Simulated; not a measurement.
# Cl6Bi2, PBE: a self-consistent calculation at fixed positions

Program: an electronic-structure code (development build), plane waves with its own PAW datasets. The cell is a known structure type with other elements put in, at an estimated volume. It was generated, and needn't be a real material.

## Input

Lengths are in Å, energies in eV and positions fractional. Keys for the starting density, mixing and convergence are left out.

```yaml
crystal:
  lattice:
    - [3.511621, 6.068919, 0.0]
    - [3.511621, -6.068919, 0.0]
    - [2.343384, 0.0, -6.208144]
  atoms:
    - { symbol: Cl, position: [0.224, 0.224, 0.798] }
    - { symbol: Cl, position: [0.776, 0.776, 0.202] }
    - { symbol: Cl, position: [0.962, 0.6, 0.736] }
    - { symbol: Cl, position: [0.4, 0.038, 0.264] }
    - { symbol: Cl, position: [0.038, 0.4, 0.264] }
    - { symbol: Cl, position: [0.6, 0.962, 0.736] }
    - { symbol: Bi, position: [0.175, 0.825, 0.0] }
    - { symbol: Bi, position: [0.825, 0.175, 0.0] }
kpoints:
  mp_grid: { grid: [3, 3, 3], shift: [0.0, 0.0, 0.0] }
magnetization:
  spin_polarized: false
scf:
  occupations: { method: fermi_dirac }
  lower_state_search: "off"
hamiltonian:
  pseudopotentials: { kind: paw }
  xc: pbe
basis:
  ecutwfc: 420
```

## Result

- Free energy: -31277.8518 eV per cell, -3909.7315 eV per atom (its zero depends on the PAW datasets)
- Energy extrapolated to zero smearing: -31277.8518 eV per cell
- Valence electrons: 72
- k-points at the start of the run: 10
- Spin: not polarised

Electrons near each atom are the smooth valence density's integral over a sphere (radii in Å: Cl 1.28, Bi 1.40). The spheres may overlap, only waves up to 11 Å⁻¹ are summed, and the values aren't ionic charges.

| Atom | Electrons |
|---|---|
| Cl 1 | 6.19 |
| Cl 2 | 6.19 |
| Cl 3 | 6.18 |
| Cl 4 | 6.18 |
| Cl 5 | 6.18 |
| Cl 6 | 6.18 |
| Bi 7 | 12.56 |
| Bi 8 | 12.56 |

Long-wave Fourier components of the smooth valence density, as the integral over the cell of the density times exp(-iG·r), in electrons:

| h k l | d, Å | Re | Im |
|---|---|---|---|
| 0 0 1 | 6.208 | 26.1 | 0.00 |
| 1 -1 0 | 6.069 | -17.8 | 0.00 |
| 0 1 0 | 5.778 | 14.6 | 0.00 |
| 1 0 0 | 5.778 | 14.6 | 0.00 |
| 0 1 1 | 5.091 | 12.0 | 0.00 |
| 1 0 1 | 5.091 | 12.0 | 0.00 |
| 1 -1 1 | 4.340 | -8.09 | 0.00 |
| 1 -1 -1 | 4.340 | -8.09 | 0.00 |
| 0 1 -1 | 3.696 | 7.82 | 0.00 |
| 1 0 -1 | 3.696 | 7.82 | 0.00 |
| 1 1 1 | 3.451 | 13.0 | 0.00 |
| 1 -2 0 | 3.445 | -19.2 | 0.00 |
| 2 -1 0 | 3.445 | -19.2 | 0.00 |
| 1 1 0 | 3.285 | -4.99 | 0.00 |

This state isn't known to be the ground state.
